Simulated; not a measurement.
# InCs2Cl6, PBE: a self-consistent calculation at fixed positions

Program: an electronic-structure code (development build), plane waves with its own PAW datasets. The cell is a known structure type with other elements put in, then strained and with its atoms displaced. It was generated, and needn't be a real material.

## Input

Lengths are in Å, energies in eV and positions fractional. Keys for the starting density, mixing and convergence are left out.

```yaml
crystal:
  lattice:
    - [0.037481, 5.090997, 5.113579]
    - [5.217708, 0.016282, 5.134778]
    - [5.228965, 5.123453, 0.005025]
  atoms:
    - { symbol: In, position: [0.014171, 0.987561, 0.987515] }
    - { symbol: Cs, position: [0.241667, 0.244681, 0.256521] }
    - { symbol: Cs, position: [0.730111, 0.765199, 0.75695] }
    - { symbol: Cl, position: [0.780089, 0.241078, 0.232359] }
    - { symbol: Cl, position: [0.242496, 0.763279, 0.23737] }
    - { symbol: Cl, position: [0.241997, 0.7679, 0.755501] }
    - { symbol: Cl, position: [0.761975, 0.247148, 0.754799] }
    - { symbol: Cl, position: [0.249472, 0.245035, 0.749197] }
    - { symbol: Cl, position: [0.771089, 0.763993, 0.242327] }
kpoints:
  mp_grid: { grid: [3, 3, 3], shift: [0.5, 0.0, 0.0] }
magnetization:
  spin_polarized: false
scf:
  occupations: { method: fermi_dirac, width: 0.1041 }
  lower_state_search: "off"
hamiltonian:
  pseudopotentials: { kind: paw }
  xc: pbe
basis:
  ecutwfc: 420
```

## Result

- Free energy: -23428.3854 eV per cell, -2603.1539 eV per atom (its zero depends on the PAW datasets)
- Energy extrapolated to zero smearing: -23428.2382 eV per cell
- Valence electrons: 73
- k-points at the start of the run: 14
- Spin: not polarised

Electrons near each atom are the smooth valence density's integral over a sphere (radii in Å: In 1.40, Cs 1.40, Cl 1.28). The spheres may overlap, only waves up to 11 Å⁻¹ are summed, and the values aren't ionic charges.

| Atom | Electrons |
|---|---|
| In 1 | 11.59 |
| Cs 2 | 6.69 |
| Cs 3 | 6.69 |
| Cl 4 | 6.14 |
| Cl 5 | 6.19 |
| Cl 6 | 6.24 |
| Cl 7 | 6.18 |
| Cl 8 | 6.16 |
| Cl 9 | 6.21 |

Long-wave Fourier components of the smooth valence density, as its integral over the cell times exp(-iG·r), in electrons:

| h k l | d, Å | Re | Im |
|---|---|---|---|
| 1 1 1 | 5.959 | 12.9 | 0.60 |
| 0 0 1 | 5.952 | 12.6 | 0.91 |
| 0 1 0 | 5.934 | 14.0 | 0.75 |
| 1 0 0 | 5.902 | 13.3 | -1.17 |
| 0 1 1 | 5.204 | 9.71 | 2.28 |
| 1 1 0 | 5.122 | 9.73 | -1.37 |
| 1 0 1 | 5.099 | 9.70 | -1.54 |
| 1 2 1 | 3.660 | 8.23 | 2.27 |
| 1 1 2 | 3.660 | 8.09 | 0.87 |
| 1 0 -1 | 3.641 | 8.14 | 1.03 |
| 1 -1 0 | 3.625 | 8.05 | -0.60 |
| 0 1 -1 | 3.619 | 8.09 | 0.50 |
| 2 1 1 | 3.608 | 8.14 | 0.99 |
| 1 2 2 | 3.139 | 8.32 | 1.67 |

This state isn't known to be the ground state.
